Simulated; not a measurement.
# Ba2Zn2S2O2, a composed functional: a self-consistent calculation at fixed positions

Program: an electronic-structure code (development build), plane waves with its own PAW datasets. The cell is strained, with displaced atoms. It was generated, and needn't be a real material.

## Input

Lengths are in Å, energies in eV and positions fractional. Keys for the starting density, mixing and convergence are left out.

```yaml
crystal:
  lattice:
    - [3.894563, 0.036269, -0.047265]
    - [1.888446, -6.260531, 0.116788]
    - [0.072981, 0.133657, -6.00154]
  atoms:
    - { symbol: Ba, position: [0.407533, 0.215538, 0.762271] }
    - { symbol: Ba, position: [0.60191, 0.787532, 0.261545] }
    - { symbol: Zn, position: [0.105173, 0.813984, 0.754322] }
    - { symbol: Zn, position: [0.881781, 0.206245, 0.247214] }
    - { symbol: S, position: [0.690779, 0.603002, 0.750174] }
    - { symbol: S, position: [0.310074, 0.394697, 0.253757] }
    - { symbol: O, position: [0.003232, 0.986672, 0.006668] }
    - { symbol: O, position: [0.982273, 0.995899, 0.507301] }
kpoints:
  mp_grid: { grid: [3, 2, 2], shift: [0, 0, 0] }
magnetization:
  spin_polarized: false
scf:
  occupations: { method: cold, width: 0.1442 }
hamiltonian:
  pseudopotentials: { kind: paw }
  xc:
    exchange: pbe
    correlation: pbe
    exx: { coeff: 0.307, omega: 0.233 }
basis:
  ecutwfc: 420
```

## Result

The hybrid ran on the mesh above. Its free energy and density were then corrected to a 5×3×3 mesh, by adding the change that a PBE run showed between the two meshes.

- Free energy: -21498.3920 eV per cell, -2687.2990 eV per atom (its zero depends on the PAW datasets)
- Valence electrons: 68
- k-points at the start of the run: 8
- Spin: not polarised

Electrons near each atom are the smooth valence density's integral over a sphere (radii in Å: Ba 1.40, Zn 1.40, S 1.32, O 0.95). The spheres may overlap, only waves up to 11 Å⁻¹ are summed, and the values aren't ionic charges.

| Atom | Electrons |
|---|---|
| Ba 1 | 7.40 |
| Ba 2 | 7.40 |
| Zn 3 | 12.05 |
| Zn 4 | 11.70 |
| S 5 | 5.47 |
| S 6 | 5.50 |
| O 7 | 5.76 |
| O 8 | 5.72 |

Long-wave Fourier components of the smooth valence density, as the integral over the cell of the density times exp(-iG·r), in electrons:

| h k l | d, Å | Re | Im |
|---|---|---|---|
| 0 1 0 | 6.273 | 13.9 | 0.12 |
| 0 0 1 | 5.996 | 0.39 | 0.04 |
| 0 1 -1 | 4.434 | 12.8 | -1.42 |
| 0 1 1 | 4.242 | -12.4 | 0.67 |
| 1 0 0 | 3.737 | 13.9 | 1.30 |
| 1 1 0 | 3.700 | 17.1 | 0.93 |
| 1 0 1 | 3.224 | 10.3 | -0.57 |
| 1 1 1 | 3.162 | -7.72 | 0.44 |
| 0 2 0 | 3.137 | -9.17 | 2.89 |
| 1 1 -1 | 3.135 | 8.46 | -0.45 |
| 1 0 -1 | 3.122 | -9.58 | -1.29 |
| 0 0 2 | 2.998 | -19.7 | 0.48 |
| 1 -1 0 | 2.875 | 9.78 | -0.79 |
| 0 2 -1 | 2.831 | 2.33 | -1.03 |

This state isn't known to be the ground state.
